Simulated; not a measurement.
# Mg2Sb2SrZn, PBE: a self-consistent calculation at fixed positions

Program: an electronic-structure code (development build), plane waves with its own PAW datasets. The cell is a crystal's, with a point defect. It was generated, and needn't be a real material.

## Input

Lengths are in Å, energies in eV and positions fractional. Keys for the starting density, mixing and convergence are left out.

```yaml
crystal:
  lattice:
    - [5.040694, -0.004957, 0.004704]
    - [-2.52464, 4.320914, -0.009378]
    - [0.007837, -0.013515, 8.379726]
  atoms:
    - { symbol: Mg, position: [0.354684, 0.676746, 0.631276] }
    - { symbol: Mg, position: [0.665211, 0.344668, 0.364898] }
    - { symbol: Sb, position: [0.333573, 0.664305, 0.26339] }
    - { symbol: Sb, position: [0.663789, 0.323886, 0.741026] }
    - { symbol: Sr, position: [0.991768, 0.999248, 0.990086] }
    - { symbol: Zn, position: [0.877519, 0.929201, 0.433421] }
kpoints:
  mp_grid: { grid: [4, 4, 2], shift: [0.5, 0.0, 0.5] }
magnetization:
  spin_polarized: true
scf:
  occupations: { method: gaussian, width: 0.0213 }
hamiltonian:
  pseudopotentials: { kind: paw }
  xc: pbe
basis:
  ecutwfc: 420
```

## Result

- Free energy: -23682.0863 eV per cell, -3947.0144 eV per atom (its zero depends on the PAW datasets)
- Energy extrapolated to zero smearing: -23682.0863 eV per cell
- Valence electrons: 72
- k-points at the start of the run: 16
- Spin: collinear, with every site's spin moment under 0.01 μB

Electrons near each atom are the smooth valence density's integral over a sphere (radii in Å: Mg 1.40, Sb 1.40, Sr 1.40, Zn 1.40). The spheres may overlap, only waves up to 11 Å⁻¹ are summed, and the values aren't ionic charges.

| Atom | Electrons |
|---|---|
| Mg 1 | 8.76 |
| Mg 2 | 8.84 |
| Sb 3 | 13.14 |
| Sb 4 | 13.12 |
| Sr 5 | 7.94 |
| Zn 6 | 11.14 |

Long-wave Fourier components of the smooth valence density, as its integral over the cell times exp(-iG·r), in electrons:

| h k l | d, Å | Re | Im |
|---|---|---|---|
| 0 0 1 | 8.380 | -16.2 | -4.18 |
| 1 -1 0 | 4.357 | -2.85 | 3.73 |
| 1 0 0 | 4.350 | -7.12 | 7.74 |
| 0 1 0 | 4.318 | -3.72 | 4.42 |
| 0 0 2 | 4.190 | -11.1 | 8.64 |
| 1 -1 1 | 3.871 | 12.0 | -6.69 |
| 1 -1 -1 | 3.861 | -6.30 | 0.97 |
| 1 0 -1 | 3.861 | 12.3 | -2.63 |
| 1 0 1 | 3.861 | 0.03 | -8.84 |
| 0 1 -1 | 3.844 | -6.46 | -2.76 |
| 0 1 1 | 3.834 | 14.2 | -6.09 |
| 1 -1 2 | 3.025 | 28.1 | 8.51 |
| 1 0 -2 | 3.018 | 32.3 | -1.72 |
| 1 0 2 | 3.018 | 4.60 | 9.48 |

This state isn't known to be the ground state.
